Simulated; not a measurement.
# SnSe4Cu2Cd, PBEsol: a self-consistent calculation at fixed positions

Program: an electronic-structure code (development build), plane waves with its own PAW datasets. The cell is a known structure type with other elements put in, then strained and with its atoms displaced. It was generated, and needn't be a real material.

## Input

Lengths are in Å, energies in eV and positions fractional. Keys for the starting density, mixing and convergence are left out.

```yaml
crystal:
  lattice:
    - [-0.043905, 5.724049, -0.081552]
    - [5.759367, -0.043905, -0.070286]
    - [2.927779, 2.921347, -5.62886]
  atoms:
    - { symbol: Sn, position: [0.494732, 0.496014, 0.025887] }
    - { symbol: Se, position: [0.642846, 0.653107, 0.250164] }
    - { symbol: Se, position: [0.378161, 0.84807, 0.775798] }
    - { symbol: Se, position: [0.112519, 0.121288, 0.231632] }
    - { symbol: Se, position: [0.891102, 0.385284, 0.737592] }
    - { symbol: Cu, position: [0.729078, 0.241811, 0.517788] }
    - { symbol: Cu, position: [0.21221, 0.731639, 0.522685] }
    - { symbol: Cd, position: [0.005287, 0.00205, 0.999152] }
kpoints:
  mp_grid: { grid: [4, 4, 3], shift: [0.5, 0.0, 0.0] }
magnetization:
  spin_polarized: false
scf:
  occupations: { method: fermi_dirac }
  lower_state_search: "off"
hamiltonian:
  pseudopotentials: { kind: paw }
  xc: pbesol
basis:
  ecutwfc: 420
```

## Result

- Free energy: -49008.5636 eV per cell, -6126.0705 eV per atom (its zero depends on the PAW datasets)
- Energy extrapolated to zero smearing: -49008.5578 eV per cell
- Valence electrons: 136
- k-points at the start of the run: 24
- Spin: not polarised

Electrons near each atom are the smooth valence density's integral over a sphere (radii in Å: Sn 1.40, Se 1.40, Cu 1.40, Cd 1.40). The spheres may overlap, only waves up to 11 Å⁻¹ are summed, and the values aren't ionic charges.

| Atom | Electrons |
|---|---|
| Sn 1 | 12.43 |
| Se 2 | 15.27 |
| Se 3 | 15.27 |
| Se 4 | 15.29 |
| Se 5 | 15.30 |
| Cu 6 | 18.45 |
| Cu 7 | 18.65 |
| Cd 8 | 19.25 |

Long-wave Fourier components of the smooth valence density, as its integral over the cell times exp(-iG·r), in electrons:

| h k l | d, Å | Re | Im |
|---|---|---|---|
| 0 0 1 | 5.550 | -2.91 | 2.55 |
| 0 1 1 | 5.164 | 9.71 | -1.71 |
| 1 0 1 | 5.147 | 6.14 | -3.40 |
| 0 1 0 | 5.059 | 4.54 | 3.35 |
| 1 0 0 | 5.026 | 10.3 | 0.39 |
| 1 -1 0 | 4.091 | -6.49 | 0.88 |
| 1 1 1 | 4.027 | -5.82 | -6.63 |
| 1 1 2 | 3.320 | 54.8 | 42.7 |
| 1 -1 1 | 3.298 | 52.3 | -47.6 |
| 1 -1 -1 | 3.288 | 53.8 | 53.9 |
| 1 1 0 | 3.202 | 49.0 | -36.7 |
| 1 0 2 | 3.149 | 6.19 | -5.13 |
| 0 1 2 | 3.149 | 0.68 | 0.94 |
| 0 1 -1 | 3.078 | 9.73 | 3.26 |

This state isn't known to be the ground state.
